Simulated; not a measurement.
# Na2O2Ir, a composed functional: a self-consistent calculation at fixed positions

Program: an electronic-structure code (development build), plane waves with its own PAW datasets. The cell is a known structure type with other elements put in, then strained and with its atoms displaced. It was generated, and needn't be a real material.

## Input

Lengths are in Å, energies in eV and positions fractional. Keys for the starting density, mixing and convergence are left out.

```yaml
crystal:
  lattice:
    - [-0.007787, 3.090991, 0.029063]
    - [4.512714, -0.011447, 0.017489]
    - [2.234177, 1.495102, -4.704499]
  atoms:
    - { symbol: Na, position: [0.326677, 0.322772, 0.34918] }
    - { symbol: Na, position: [0.685372, 0.682633, 0.673718] }
    - { symbol: O, position: [0.452373, 0.83043, 0.285854] }
    - { symbol: O, position: [0.655535, 0.127085, 0.729869] }
    - { symbol: Ir, position: [0.961114, 0.998654, 0.026023] }
kpoints:
  mp_grid: { grid: [4, 3, 3], shift: [0, 0, 0] }
magnetization:
  spin_polarized: false
scf:
  occupations: { method: gaussian, width: 0.0857 }
hamiltonian:
  pseudopotentials: { kind: paw }
  xc:
    exchange: pbe
    correlation: pbe
    exx: { coeff: 0.482, omega: 0.329 }
basis:
  ecutwfc: 420
```

## Result

The hybrid ran on the mesh above. Its free energy and density were then corrected to a 6×5×4 mesh, by adding the change that a PBE run showed between the two meshes.

- Free energy: -16043.8994 eV per cell, -3208.7799 eV per atom (its zero depends on the PAW datasets)
- Valence electrons: 47
- k-points at the start of the run: 19
- Spin: not polarised

Electrons near each atom are the smooth valence density's integral over a sphere (radii in Å: Na 1.40, O 0.95, Ir 1.40). The spheres may overlap, only waves up to 11 Å⁻¹ are summed, and the values aren't ionic charges.

| Atom | Electrons |
|---|---|
| Na 1 | 8.48 |
| Na 2 | 8.52 |
| O 3 | 5.92 |
| O 4 | 5.75 |
| Ir 5 | 16.63 |

Long-wave Fourier components of the smooth valence density, as its integral over the cell times exp(-iG·r), in electrons:

| h k l | d, Å | Re | Im |
|---|---|---|---|
| 0 0 1 | 4.727 | 3.28 | -1.46 |
| 0 1 0 | 4.085 | 12.3 | 0.97 |
| 0 1 1 | 4.060 | 11.3 | -0.57 |
| 1 0 0 | 2.954 | -2.92 | 5.01 |
| 1 0 1 | 2.921 | -1.11 | 2.99 |
| 0 1 -1 | 2.593 | 13.6 | 0.80 |
| 0 1 2 | 2.574 | 13.4 | -4.87 |
| 1 -1 0 | 2.556 | 13.7 | 5.24 |
| 1 1 1 | 2.544 | 12.8 | 1.16 |
| 0 0 2 | 2.364 | -4.97 | -1.06 |
| 1 -1 -1 | 2.259 | -0.31 | 2.72 |
| 1 1 0 | 2.259 | -0.44 | 2.14 |
| 0 2 1 | 2.256 | 24.8 | -0.66 |
| 1 -1 1 | 2.238 | 3.61 | -0.55 |

This state isn't known to be the ground state.
